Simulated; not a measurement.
# S2Si2Hf2, PBE: a self-consistent calculation at fixed positions

Program: an electronic-structure code (development build), plane waves with its own PAW datasets. The cell is a crystal's, with a point defect. It was generated, and needn't be a real material.

## Input

Lengths are in Å, energies in eV and positions fractional. Keys for the starting density, mixing and convergence are left out.

```yaml
crystal:
  lattice:
    - [3.510054, -0.012624, 0.018151]
    - [-0.012624, 3.410014, -0.013471]
    - [0.041252, -0.030615, 7.747212]
  atoms:
    - { symbol: S, position: [0.950065, 0.05449, 0.989378] }
    - { symbol: Si, position: [0.494904, 0.452478, 0.995931] }
    - { symbol: Si, position: [0.030772, 0.483477, 0.623113] }
    - { symbol: S, position: [0.533004, 0.956804, 0.376816] }
    - { symbol: Hf, position: [0.001105, 0.5533, 0.24945] }
    - { symbol: Hf, position: [0.51822, 0.000255, 0.741325] }
kpoints:
  mp_grid: { grid: [5, 5, 3], shift: [0.0, 0.0, 0.0] }
magnetization:
  spin_polarized: false
scf:
  occupations: { method: fermi_dirac }
  lower_state_search: "off"
hamiltonian:
  pseudopotentials: { kind: paw }
  xc: pbe
basis:
  ecutwfc: 420
```

## Result

- Free energy: -34520.5923 eV per cell, -5753.4321 eV per atom (its zero depends on the PAW datasets)
- Energy extrapolated to zero smearing: -34520.5531 eV per cell
- Valence electrons: 72
- k-points at the start of the run: 38
- Spin: not polarised

Electrons near each atom are the smooth valence density's integral over a sphere (radii in Å: S 1.32, Si 1.40, Hf 1.40). The spheres may overlap, only waves up to 11 Å⁻¹ are summed, and the values aren't ionic charges.

| Atom | Electrons |
|---|---|
| S 1 | 5.84 |
| Si 2 | 4.10 |
| Si 3 | 3.56 |
| S 4 | 5.55 |
| Hf 5 | 24.29 |
| Hf 6 | 24.45 |

Long-wave Fourier components of the smooth valence density, as the integral over the cell of the density times exp(-iG·r), in electrons:

| h k l | d, Å | Re | Im |
|---|---|---|---|
| 0 0 1 | 7.747 | 1.12 | -0.88 |
| 0 0 2 | 3.873 | -34.5 | -0.07 |
| 1 0 0 | 3.510 | -0.14 | 3.40 |
| 0 1 0 | 3.410 | 3.95 | 5.41 |
| 1 0 1 | 3.210 | 1.86 | -32.7 |
| 1 0 -1 | 3.184 | 5.14 | 33.5 |
| 0 1 -1 | 3.130 | -7.33 | -33.9 |
| 0 1 1 | 3.112 | 5.93 | 30.3 |
| 1 0 2 | 2.615 | 0.57 | -2.00 |
| 1 0 -2 | 2.587 | 1.50 | -0.27 |
| 0 0 3 | 2.582 | 6.61 | -0.50 |
| 0 1 -2 | 2.569 | 0.91 | -7.10 |
| 0 1 2 | 2.550 | -0.07 | -4.76 |
| 1 -1 0 | 2.455 | -29.0 | -1.27 |

This state isn't known to be the ground state.
